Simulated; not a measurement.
# PbNb, HSE06: a self-consistent calculation at fixed positions

Program: an electronic-structure code (development build), plane waves with its own PAW datasets. The cell is a known structure type with other elements put in, at an estimated volume. It was generated, and needn't be a real material.

## Input

Lengths are in Å, energies in eV and positions fractional. Keys for the starting density, mixing and convergence are left out.

```yaml
crystal:
  lattice:
    - [0.0, 2.996997, 2.996997]
    - [2.996997, 0.0, 2.996997]
    - [2.996997, 2.996997, 0.0]
  atoms:
    - { symbol: Pb, position: [0.5, 0.5, 0.5] }
    - { symbol: Nb, position: [0.0, 0.0, 0.0] }
kpoints:
  mp_grid: { grid: [3, 3, 3], shift: [0, 0, 0] }
magnetization:
  spin_polarized: false
scf:
  occupations: { method: fermi_dirac, width: 0.0115 }
hamiltonian:
  pseudopotentials: { kind: paw }
  xc: hse06
basis:
  ecutwfc: 420
```

## Result

The hybrid ran on the mesh above. Its free energy and density were then corrected to a 5×5×5 mesh, by adding the change that a PBE run showed between the two meshes.

- Free energy: -16462.3435 eV per cell, -8231.1718 eV per atom (its zero depends on the PAW datasets)
- Valence electrons: 27
- k-points at the start of the run: 4
- Spin: not polarised

Electrons near each atom are the smooth valence density's integral over a sphere (radii in Å: Pb 1.40, Nb 1.40). The spheres may overlap, only waves up to 11 Å⁻¹ are summed, and the values aren't ionic charges.

| Atom | Electrons |
|---|---|
| Pb 1 | 12.20 |
| Nb 2 | 10.95 |

Long-wave Fourier components of the smooth valence density, as its integral over the cell times exp(-iG·r), in electrons:

| h k l | d, Å | Re | Im |
|---|---|---|---|
| 0 0 1 | 3.461 | -0.92 | 0.00 |
| 0 1 0 | 3.461 | -0.92 | 0.00 |
| 1 0 0 | 3.461 | -0.92 | 0.00 |
| 1 1 1 | 3.461 | -0.92 | 0.00 |
| 0 1 1 | 2.997 | 14.1 | 0.00 |
| 1 0 1 | 2.997 | 14.1 | 0.00 |
| 1 1 0 | 2.997 | 14.1 | 0.00 |
| 0 1 -1 | 2.119 | 8.83 | 0.00 |
| 1 0 -1 | 2.119 | 8.83 | 0.00 |
| 1 1 2 | 2.119 | 8.83 | 0.00 |
| 1 2 1 | 2.119 | 8.83 | 0.00 |
| 1 -1 0 | 2.119 | 8.83 | 0.00 |
| 2 1 1 | 2.119 | 8.83 | 0.00 |
| 0 1 2 | 1.807 | -0.43 | 0.00 |

A later search on this cell and these settings reached a state 28 meV per atom lower, so the state above isn't the ground state.
